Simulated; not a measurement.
# KF6RhRb2, PBEsol: a self-consistent calculation at fixed positions

Program: an electronic-structure code (development build), plane waves with its own PAW datasets. The cell is strained, with displaced atoms. It was generated, and needn't be a real material.

## Input

Lengths are in Å, energies in eV and positions fractional. Keys for the starting density, mixing and convergence are left out.

```yaml
crystal:
  lattice:
    - [-0.002517, 4.346602, 4.318184]
    - [4.325939, -0.005997, 4.321664]
    - [4.328216, 4.352359, -0.008274]
  atoms:
    - { symbol: K, position: [0.504958, 0.530519, 0.469192] }
    - { symbol: F, position: [0.777869, 0.226499, 0.198195] }
    - { symbol: F, position: [0.220939, 0.801619, 0.191754] }
    - { symbol: F, position: [0.210532, 0.769999, 0.816494] }
    - { symbol: F, position: [0.78879, 0.212363, 0.789626] }
    - { symbol: F, position: [0.198667, 0.190731, 0.825735] }
    - { symbol: F, position: [0.804105, 0.762917, 0.238719] }
    - { symbol: Rh, position: [0.008515, 0.010603, 0.009007] }
    - { symbol: Rb, position: [0.220119, 0.289714, 0.258409] }
    - { symbol: Rb, position: [0.748262, 0.758763, 0.760997] }
kpoints:
  mp_grid: { grid: [4, 4, 4], shift: [0.5, 0.0, 0.0] }
magnetization:
  spin_polarized: false
scf:
  occupations: { method: fermi_dirac, width: 0.0852 }
  lower_state_search: "off"
hamiltonian:
  pseudopotentials: { kind: paw }
  xc: pbesol
basis:
  ecutwfc: 420
```

## Result

- Free energy: -19094.0899 eV per cell, -1909.4090 eV per atom (its zero depends on the PAW datasets)
- Energy extrapolated to zero smearing: -19094.0899 eV per cell
- Valence electrons: 86
- k-points at the start of the run: 32
- Spin: not polarised

Electrons near each atom are the smooth valence density's integral over a sphere (radii in Å: K 1.40, F 0.96, Rh 1.40, Rb 1.40). The spheres may overlap, only waves up to 11 Å⁻¹ are summed, and the values aren't ionic charges.

| Atom | Electrons |
|---|---|
| K 1 | 7.94 |
| F 2 | 6.84 |
| F 3 | 6.88 |
| F 4 | 6.76 |
| F 5 | 6.74 |
| F 6 | 7.05 |
| F 7 | 6.75 |
| Rh 8 | 19.21 |
| Rb 9 | 7.46 |
| Rb 10 | 7.45 |

Long-wave Fourier components of the smooth valence density, as its integral over the cell times exp(-iG·r), in electrons:

| h k l | d, Å | Re | Im |
|---|---|---|---|
| 0 0 1 | 5.012 | 19.3 | -2.84 |
| 0 1 0 | 5.008 | 14.1 | 0.93 |
| 1 0 0 | 5.003 | 17.8 | -0.34 |
| 1 1 1 | 4.999 | 17.3 | -2.36 |
| 1 0 1 | 4.353 | 21.6 | -3.92 |
| 0 1 1 | 4.328 | 22.3 | 0.76 |
| 1 1 0 | 4.324 | 22.1 | -4.16 |
| 0 1 -1 | 3.072 | 16.4 | -4.59 |
| 1 -1 0 | 3.069 | 14.7 | 0.97 |
| 1 1 2 | 3.069 | 16.4 | -6.08 |
| 2 1 1 | 3.063 | 16.1 | -1.26 |
| 1 0 -1 | 3.061 | 16.9 | -3.25 |
| 1 2 1 | 3.057 | 14.9 | -7.48 |
| 1 0 2 | 2.624 | 4.03 | -4.89 |

This state isn't known to be the ground state.
